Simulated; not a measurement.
# Pd2Sn6, r2SCAN +U: a self-consistent calculation at fixed positions

Program: an electronic-structure code (development build), plane waves with its own PAW datasets. The cell is a slab in vacuum. It was generated, and needn't be a real material.

## Input

Lengths are in Å, energies in eV and positions fractional. Keys for the starting density, mixing and convergence are left out.

```yaml
crystal:
  lattice:
    - [4.0321, 0.0, 0.0]
    - [-0.053796, -3.95445, 0.0]
    - [0.0, 0.0, 22.89740126]
  atoms:
    - { symbol: Pd, position: [0.028482, 0.060758, 0.46376673] }
    - { symbol: Pd, position: [0.877009, 0.048364, 0.62816321] }
    - { symbol: Sn, position: [0.479938, 0.070747, 0.39094689] }
    - { symbol: Sn, position: [0.421685, 0.056626, 0.54922999] }
    - { symbol: Sn, position: [0.961314, 0.49744, 0.37122117] }
    - { symbol: Sn, position: [0.889812, 0.576558, 0.54915237] }
    - { symbol: Sn, position: [0.549219, 0.480929, 0.45329227] }
    - { symbol: Sn, position: [0.451509, 0.489389, 0.62877883] }
kpoints:
  mp_grid: { grid: [5, 5, 1], shift: [0.5, 0.5, 0.0] }
magnetization:
  spin_polarized: false
scf:
  occupations: { method: fermi_dirac }
  lower_state_search: "off"
hamiltonian:
  pseudopotentials: { kind: paw }
  xc: r2scan
  hubbard: { projectors: atomic, sites: [{ species: Pd, l: d, u_eff: 3.58 }] }
efield:
  axis: 3
  dipole_correction: true
  amplitude: 0.081
basis:
  ecutwfc: 500
```

## Result

- Free energy: -50189.0332 eV per cell, -6273.6291 eV per atom (its zero depends on the PAW datasets)
- Energy extrapolated to zero smearing: -50188.9919 eV per cell
- Valence electrons: 120
- k-points at the start of the run: 13
- Spin: not polarised

Electrons near each atom are the smooth valence density's integral over a sphere (radii in Å: Pd 1.40, Sn 1.40). The spheres may overlap, only waves up to 11 Å⁻¹ are summed, and the values aren't ionic charges.

| Atom | Electrons |
|---|---|
| Pd 1 | 17.95 |
| Pd 2 | 17.68 |
| Sn 3 | 13.07 |
| Sn 4 | 12.89 |
| Sn 5 | 12.59 |
| Sn 6 | 12.85 |
| Sn 7 | 13.23 |
| Sn 8 | 12.68 |

Eigenvalues of the Hubbard occupation matrices (for one spin):

- Pd 1 4d: 0.97 0.98 0.98 0.98 0.98
- Pd 2 4d: 0.97 0.97 0.98 0.98 0.98

Long-wave Fourier components of the smooth valence density, as its integral over the cell times exp(-iG·r), in electrons:

| h k l | d, Å | Re | Im |
|---|---|---|---|
| 0 0 1 | 22.897 | -99.1 | 4.50 |
| 0 0 2 | 11.449 | 49.2 | -4.72 |
| 0 0 3 | 7.633 | 1.34 | -0.17 |
| 0 0 4 | 5.724 | -28.0 | 6.98 |
| 0 0 5 | 4.580 | 25.1 | -11.1 |
| 1 0 0 | 4.032 | 3.29 | 10.2 |
| 1 0 1 | 3.971 | -6.64 | -8.54 |
| 1 0 -1 | 3.971 | 1.57 | -6.32 |
| 0 1 0 | 3.954 | 5.92 | -14.5 |
| 0 1 1 | 3.897 | -7.20 | 15.7 |
| 0 1 -1 | 3.897 | -4.83 | 7.85 |
| 0 0 6 | 3.816 | -5.62 | 9.81 |
| 1 0 2 | 3.803 | 7.00 | 1.87 |
| 1 0 -2 | 3.803 | -4.70 | 0.13 |

This state isn't known to be the ground state.
